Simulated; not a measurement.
# F6NaBiCs2, revPBE: a self-consistent calculation at fixed positions

Program: an electronic-structure code (development build), plane waves with its own PAW datasets. The cell matches entry 1525828 of the Crystallography Open Database, at 0.974 times its volume per atom.

## Input

Lengths are in Å, energies in eV and positions fractional. Keys for the starting density, mixing and convergence are left out.

```yaml
crystal:
  lattice:
    - [0.0, 4.554828, 4.554828]
    - [4.554828, 0.0, 4.554828]
    - [4.554828, 4.554828, 0.0]
  atoms:
    - { symbol: F, position: [0.76, 0.24, 0.24] }
    - { symbol: F, position: [0.24, 0.76, 0.24] }
    - { symbol: F, position: [0.24, 0.76, 0.76] }
    - { symbol: F, position: [0.76, 0.24, 0.76] }
    - { symbol: F, position: [0.24, 0.24, 0.76] }
    - { symbol: F, position: [0.76, 0.76, 0.24] }
    - { symbol: Na, position: [0.5, 0.5, 0.5] }
    - { symbol: Bi, position: [0.0, 0.0, 0.0] }
    - { symbol: Cs, position: [0.25, 0.25, 0.25] }
    - { symbol: Cs, position: [0.75, 0.75, 0.75] }
kpoints:
  mp_grid: { grid: [4, 4, 4], shift: [0.0, 0.0, 0.0] }
magnetization:
  spin_polarized: false
scf:
  occupations: { method: cold, width: 0.1489 }
  lower_state_search: "off"
hamiltonian:
  pseudopotentials: { kind: paw }
  xc: revpbe
basis:
  ecutwfc: 420
```

## Result

- Free energy: -30119.7102 eV per cell, -3011.9710 eV per atom (its zero depends on the PAW datasets)
- Energy extrapolated to zero smearing: -30119.7102 eV per cell
- Valence electrons: 84
- k-points at the start of the run: 8
- Spin: not polarised

Electrons near each atom are the smooth valence density's integral over a sphere (radii in Å: F 0.96, Na 1.40, Bi 1.40, Cs 1.40). The spheres may overlap, only waves up to 11 Å⁻¹ are summed, and the values aren't ionic charges.

| Atom | Electrons |
|---|---|
| F 1 | 6.72 |
| F 2 | 6.72 |
| F 3 | 6.72 |
| F 4 | 6.72 |
| F 5 | 6.72 |
| F 6 | 6.72 |
| Na 7 | 8.31 |
| Bi 8 | 12.84 |
| Cs 9 | 6.72 |
| Cs 10 | 6.72 |

Long-wave Fourier components of the smooth valence density, as its integral over the cell times exp(-iG·r), in electrons:

| h k l | d, Å | Re | Im |
|---|---|---|---|
| 0 0 1 | 5.260 | 6.16 | 0.00 |
| 0 1 0 | 5.260 | 6.16 | 0.00 |
| 1 0 0 | 5.260 | 6.16 | 0.00 |
| 1 1 1 | 5.260 | 6.16 | 0.00 |
| 0 1 1 | 4.555 | 20.6 | 0.00 |
| 1 0 1 | 4.555 | 20.6 | 0.00 |
| 1 1 0 | 4.555 | 20.6 | 0.00 |
| 0 1 -1 | 3.221 | 10.8 | 0.00 |
| 1 0 -1 | 3.221 | 10.8 | 0.00 |
| 1 1 2 | 3.221 | 10.8 | 0.00 |
| 1 2 1 | 3.221 | 10.8 | 0.00 |
| 1 -1 0 | 3.221 | 10.8 | 0.00 |
| 2 1 1 | 3.221 | 10.8 | 0.00 |
| 0 1 2 | 2.747 | 0.10 | 0.00 |

This state isn't known to be the ground state.
